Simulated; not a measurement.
# Al2Nd2, r2SCAN +U: a self-consistent calculation at fixed positions

Program: an electronic-structure code (development build), plane waves with its own PAW datasets. The cell matches entry 9008801 of the Crystallography Open Database, at 0.962 times its volume per atom.

## Input

Lengths are in Å, energies in eV and positions fractional. Keys for the starting density, mixing and convergence are left out.

```yaml
crystal:
  lattice:
    - [3.6818092, 0.0, 3.6818092]
    - [0.0, 3.6818092, 0.0]
    - [3.6818092, 0.0, -3.6818092]
  atoms:
    - { symbol: Al, position: [0.0, 0.0, 0.0] }
    - { symbol: Al, position: [0.5, 0.0, 0.5] }
    - { symbol: Nd, position: [0.0, 0.5, 0.5], spin: 3.0 }
    - { symbol: Nd, position: [0.5, 0.5, 0.0], spin: 3.0 }
kpoints:
  mp_grid: { grid: [4, 5, 4], shift: [0.0, 0.5, 0.0] }
magnetization:
  spin_polarized: true
scf:
  occupations: { method: fermi_dirac }
  lower_state_search: full
hamiltonian:
  pseudopotentials: { kind: paw }
  xc: r2scan
  hubbard:
    projectors: atomic
    sites: [{ species: Nd, l: f, u: 7.6, j: 0.67 }]
basis:
  ecutwfc: 500
```

## Result

- Free energy: -15773.7792 eV per cell, -3943.4448 eV per atom (its zero depends on the PAW datasets)
- Energy extrapolated to zero smearing: -15773.7600 eV per cell
- Valence electrons: 34
- k-points at the start of the run: 42 (the crystal's symmetry wasn't imposed)
- Spin: collinear
- Total spin moment of the cell: about 0.0 μB

Electrons near each atom are the smooth valence density's integral over a sphere (radii in Å: Al 1.40, Nd 1.40). The spheres may overlap, only waves up to 11 Å⁻¹ are summed, and the values aren't ionic charges. The spin moments are the program's own, from other spheres that don't overlap.

| Atom | Electrons | Spin moment, μB |
|---|---|---|
| Al 1 | 1.97 | 0.00 |
| Al 2 | 1.97 | 0.00 |
| Nd 3 | 11.50 | -3.10 |
| Nd 4 | 11.50 | 3.10 |

Long-wave Fourier components of the smooth valence density, as its integral over the cell times exp(-iG·r), in electrons:

| h k l | d, Å | Re | Im |
|---|---|---|---|
| 0 1 0 | 3.682 | -14.2 | 0.00 |
| 1 0 1 | 3.682 | -14.2 | 0.00 |
| 1 0 -1 | 3.682 | -14.2 | 0.00 |
| 0 0 2 | 2.603 | 10.8 | 0.00 |
| 1 1 1 | 2.603 | 10.8 | 0.00 |
| 1 1 -1 | 2.603 | 10.8 | 0.00 |
| 1 -1 1 | 2.603 | 10.8 | 0.00 |
| 1 -1 -1 | 2.603 | 10.8 | 0.00 |
| 2 0 0 | 2.603 | 10.8 | 0.00 |
| 0 1 2 | 2.126 | -7.67 | 0.00 |
| 0 1 -2 | 2.126 | -7.68 | 0.00 |
| 2 1 0 | 2.126 | -7.67 | 0.00 |
| 2 -1 0 | 2.126 | -7.68 | 0.00 |
| 0 2 0 | 1.841 | 4.77 | 0.00 |

This state isn't known to be the ground state. An open f shell has many self-consistent states, and a run often ends in a higher one.
